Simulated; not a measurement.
# ThSi2Mn2, HSE06: a self-consistent calculation at fixed positions

Program: an electronic-structure code (development build), plane waves with its own PAW datasets. The cell is strained, with displaced atoms. It was generated, and needn't be a real material.

## Input

Lengths are in Å, energies in eV and positions fractional. Keys for the starting density, mixing and convergence are left out.

```yaml
crystal:
  lattice:
    - [-0.005561, 3.994721, -0.029077]
    - [3.965869, -0.005561, -0.072193]
    - [2.074349, 2.032519, -5.388158]
  atoms:
    - { symbol: Th, position: [0.028539, 0.013252, 0.990845] }
    - { symbol: Si, position: [0.349332, 0.36811, 0.241608] }
    - { symbol: Si, position: [0.583827, 0.627833, 0.782694] }
    - { symbol: Mn, position: [0.744281, 0.217657, 0.50459], spin: 4.5 }
    - { symbol: Mn, position: [0.264727, 0.744514, 0.494404], spin: 4.5 }
kpoints:
  mp_grid: { grid: [5, 5, 4], shift: [0, 0, 0] }
magnetization:
  spin_polarized: true
scf:
  occupations: { method: fermi_dirac, width: 0.1041 }
hamiltonian:
  pseudopotentials: { kind: paw }
  xc: hse06
basis:
  ecutwfc: 420
```

## Result

- Free energy: -22306.5454 eV per cell, -4461.3091 eV per atom (its zero depends on the PAW datasets)
- Energy extrapolated to zero smearing: -22306.5094 eV per cell
- Valence electrons: 50
- k-points at the start of the run: 51
- Spin: collinear
- Total spin moment of the cell: about 7.3 μB

Electrons near each atom are the smooth valence density's integral over a sphere (radii in Å: Th 1.40, Si 1.40, Mn 1.40). The spheres may overlap, only waves up to 11 Å⁻¹ are summed, and the values aren't ionic charges. The spin moments are the program's own, from other spheres that don't overlap.

| Atom | Electrons | Spin moment, μB |
|---|---|---|
| Th 1 | 8.59 | -0.06 |
| Si 2 | 3.85 | -0.10 |
| Si 3 | 3.85 | -0.08 |
| Mn 4 | 14.61 | 3.57 |
| Mn 5 | 14.56 | 3.66 |

Long-wave Fourier components of the smooth valence density, as its integral over the cell times exp(-iG·r), in electrons:

| h k l | d, Å | Re | Im |
|---|---|---|---|
| 0 0 1 | 5.335 | -17.5 | 0.33 |
| 0 1 1 | 3.760 | 1.39 | -0.10 |
| 1 0 1 | 3.759 | 3.55 | -1.14 |
| 1 0 0 | 3.723 | 1.32 | -1.55 |
| 0 1 0 | 3.673 | 4.97 | -0.25 |
| 1 -1 0 | 2.818 | -14.7 | 3.01 |
| 1 1 1 | 2.809 | -14.8 | -2.24 |
| 0 1 2 | 2.696 | 4.08 | 0.01 |
| 1 0 2 | 2.675 | 3.70 | -0.11 |
| 0 0 2 | 2.667 | 20.4 | 0.72 |
| 1 0 -1 | 2.637 | 5.28 | -0.42 |
| 0 1 -1 | 2.601 | 1.26 | -0.56 |
| 1 1 2 | 2.523 | 20.9 | 1.46 |
| 1 -1 -1 | 2.508 | 20.7 | -3.05 |

This state isn't known to be the ground state.
